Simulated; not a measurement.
# NbO6La2Sr, a composed functional: a self-consistent calculation at fixed positions

Program: an electronic-structure code (development build), plane waves with its own PAW datasets. The cell is a known structure type with other elements put in, at an estimated volume. It was generated, and needn't be a real material.

## Input

Lengths are in Å, energies in eV and positions fractional. Keys for the starting density, mixing and convergence are left out.

```yaml
crystal:
  lattice:
    - [0.0, 5.912082, 0.0]
    - [5.912082, 0.0, 0.0]
    - [2.956041, 2.956041, -4.189706]
  atoms:
    - { symbol: Nb, position: [0.5, 0.5, 0.0] }
    - { symbol: O, position: [0.292, 0.242, 0.0] }
    - { symbol: O, position: [0.242, 0.708, 0.0] }
    - { symbol: O, position: [0.708, 0.758, 0.0] }
    - { symbol: O, position: [0.758, 0.292, 0.0] }
    - { symbol: La, position: [0.75, 0.25, 0.5] }
    - { symbol: La, position: [0.25, 0.75, 0.5] }
    - { symbol: O, position: [0.271, 0.271, 0.458] }
    - { symbol: O, position: [0.729, 0.729, 0.542] }
    - { symbol: Sr, position: [0.0, 0.0, 0.0] }
kpoints:
  mp_grid: { grid: [2, 2, 3], shift: [0, 0, 0] }
magnetization:
  spin_polarized: false
scf:
  occupations: { method: fermi_dirac }
hamiltonian:
  pseudopotentials: { kind: paw }
  xc: { preset: r2scan0, exx: 0.152 }
basis:
  ecutwfc: 500
```

## Result

The hybrid ran on the mesh above. Its free energy and density were then corrected to a 4×4×4 mesh, by adding the change that an r2SCAN run showed between the two meshes.

- Free energy: -24070.6314 eV per cell, -2407.0631 eV per atom (its zero depends on the PAW datasets)
- Valence electrons: 81
- k-points at the start of the run: 8
- Spin: not polarised

Electrons near each atom are the smooth valence density's integral over a sphere (radii in Å: Nb 1.40, O 0.95, La 1.40, Sr 1.40). The spheres may overlap, only waves up to 11 Å⁻¹ are summed, and the values aren't ionic charges.

| Atom | Electrons |
|---|---|
| Nb 1 | 12.48 |
| O 2 | 5.78 |
| O 3 | 5.78 |
| O 4 | 5.78 |
| O 5 | 5.78 |
| La 6 | 7.98 |
| La 7 | 7.98 |
| O 8 | 5.79 |
| O 9 | 5.79 |
| Sr 10 | 8.62 |

Long-wave Fourier components of the smooth valence density, as its integral over the cell times exp(-iG·r), in electrons:

| h k l | d, Å | Re | Im |
|---|---|---|---|
| 0 1 0 | 4.831 | -6.17 | 0.00 |
| 0 1 1 | 4.831 | -6.17 | 0.00 |
| 1 0 0 | 4.831 | -6.17 | 0.00 |
| 1 0 1 | 4.831 | -6.17 | 0.00 |
| 0 0 1 | 4.190 | 14.3 | 0.00 |
| 1 1 1 | 4.181 | 13.6 | 0.00 |
| 1 -1 0 | 4.181 | 13.6 | 0.00 |
| 1 1 0 | 2.959 | 9.92 | 0.00 |
| 1 1 2 | 2.959 | 9.91 | 0.00 |
| 1 -1 1 | 2.959 | 9.90 | 0.00 |
| 1 -1 -1 | 2.959 | 9.90 | 0.00 |
| 0 2 1 | 2.956 | 11.1 | 0.00 |
| 2 0 1 | 2.956 | 11.1 | 0.00 |
| 0 1 2 | 2.526 | -0.23 | 0.00 |

This state isn't known to be the ground state.
